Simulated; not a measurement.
# Na7F8, PBE: a self-consistent calculation at fixed positions

Program: an electronic-structure code (development build), plane waves with its own PAW datasets. The cell is a crystal's, with a point defect. It was generated, and needn't be a real material.

## Input

Lengths are in Å, energies in eV and positions fractional. Keys for the starting density, mixing and convergence are left out.

```yaml
crystal:
  lattice:
    - [0.0, 4.64401677, 4.64401677]
    - [4.64401677, 0.0, 4.64401677]
    - [4.64401677, 4.64401677, 0.0]
  atoms:
    - { symbol: Na, position: [0.0, 0.0, 0.5] }
    - { symbol: Na, position: [0.0, 0.5, 0.0] }
    - { symbol: Na, position: [0.0, 0.5, 0.5] }
    - { symbol: Na, position: [0.5, 0.0, 0.0] }
    - { symbol: Na, position: [0.5, 0.0, 0.5] }
    - { symbol: Na, position: [0.5, 0.5, 0.0] }
    - { symbol: Na, position: [0.5, 0.5, 0.5] }
    - { symbol: F, position: [0.25, 0.25, 0.25] }
    - { symbol: F, position: [0.25, 0.25, 0.75], spin: 0.1667 }
    - { symbol: F, position: [0.25, 0.75, 0.25], spin: 0.1667 }
    - { symbol: F, position: [0.25, 0.75, 0.75], spin: 0.1667 }
    - { symbol: F, position: [0.75, 0.25, 0.25], spin: 0.1667 }
    - { symbol: F, position: [0.75, 0.25, 0.75], spin: 0.1667 }
    - { symbol: F, position: [0.75, 0.75, 0.25], spin: 0.1667 }
    - { symbol: F, position: [0.75, 0.75, 0.75] }
kpoints:
  mp_grid: { grid: [4, 4, 4], shift: [0.0, 0.0, 0.0] }
magnetization:
  spin_polarized: true
scf:
  occupations: { method: fermi_dirac, width: 0.0275 }
hamiltonian:
  pseudopotentials: { kind: paw }
  xc: pbe
basis:
  ecutwfc: 420
```

## Result

- Free energy: -16886.7815 eV per cell, -1125.7854 eV per atom (its zero depends on the PAW datasets)
- Energy extrapolated to zero smearing: -16886.7597 eV per cell
- Valence electrons: 119
- k-points at the start of the run: 8
- Spin: collinear
- Total spin moment of the cell: about 1.0 μB

Electrons near each atom are the smooth valence density's integral over a sphere (radii in Å: Na 1.40, F 0.96). The spheres may overlap, only waves up to 11 Å⁻¹ are summed, and the values aren't ionic charges. The spin moments are the program's own, from other spheres that don't overlap.

| Atom | Electrons | Spin moment, μB |
|---|---|---|
| Na 1 | 8.43 | 0.00 |
| Na 2 | 8.43 | 0.00 |
| Na 3 | 8.43 | 0.00 |
| Na 4 | 8.43 | 0.00 |
| Na 5 | 8.43 | 0.00 |
| Na 6 | 8.43 | 0.00 |
| Na 7 | 8.44 | 0.00 |
| F 8 | 6.71 | 0.03 |
| F 9 | 6.65 | 0.15 |
| F 10 | 6.65 | 0.15 |
| F 11 | 6.65 | 0.15 |
| F 12 | 6.65 | 0.15 |
| F 13 | 6.65 | 0.15 |
| F 14 | 6.65 | 0.15 |
| F 15 | 6.71 | 0.03 |

Long-wave Fourier components of the smooth valence density, as its integral over the cell times exp(-iG·r), in electrons:

| h k l | d, Å | Re | Im |
|---|---|---|---|
| 0 0 1 | 5.362 | -7.82 | 0.00 |
| 0 1 0 | 5.362 | -7.82 | 0.00 |
| 1 0 0 | 5.362 | -7.82 | 0.00 |
| 1 1 1 | 5.362 | -7.82 | 0.00 |
| 0 1 1 | 4.644 | -7.67 | 0.00 |
| 1 0 1 | 4.644 | -7.67 | 0.00 |
| 1 1 0 | 4.644 | -7.67 | 0.00 |
| 0 1 -1 | 3.284 | -6.82 | 0.00 |
| 1 0 -1 | 3.284 | -6.82 | 0.00 |
| 1 1 2 | 3.284 | -6.82 | 0.00 |
| 1 2 1 | 3.284 | -6.82 | 0.00 |
| 1 -1 0 | 3.284 | -6.82 | 0.00 |
| 2 1 1 | 3.284 | -6.82 | 0.00 |
| 0 1 2 | 2.800 | -6.46 | 0.00 |

This state isn't known to be the ground state.
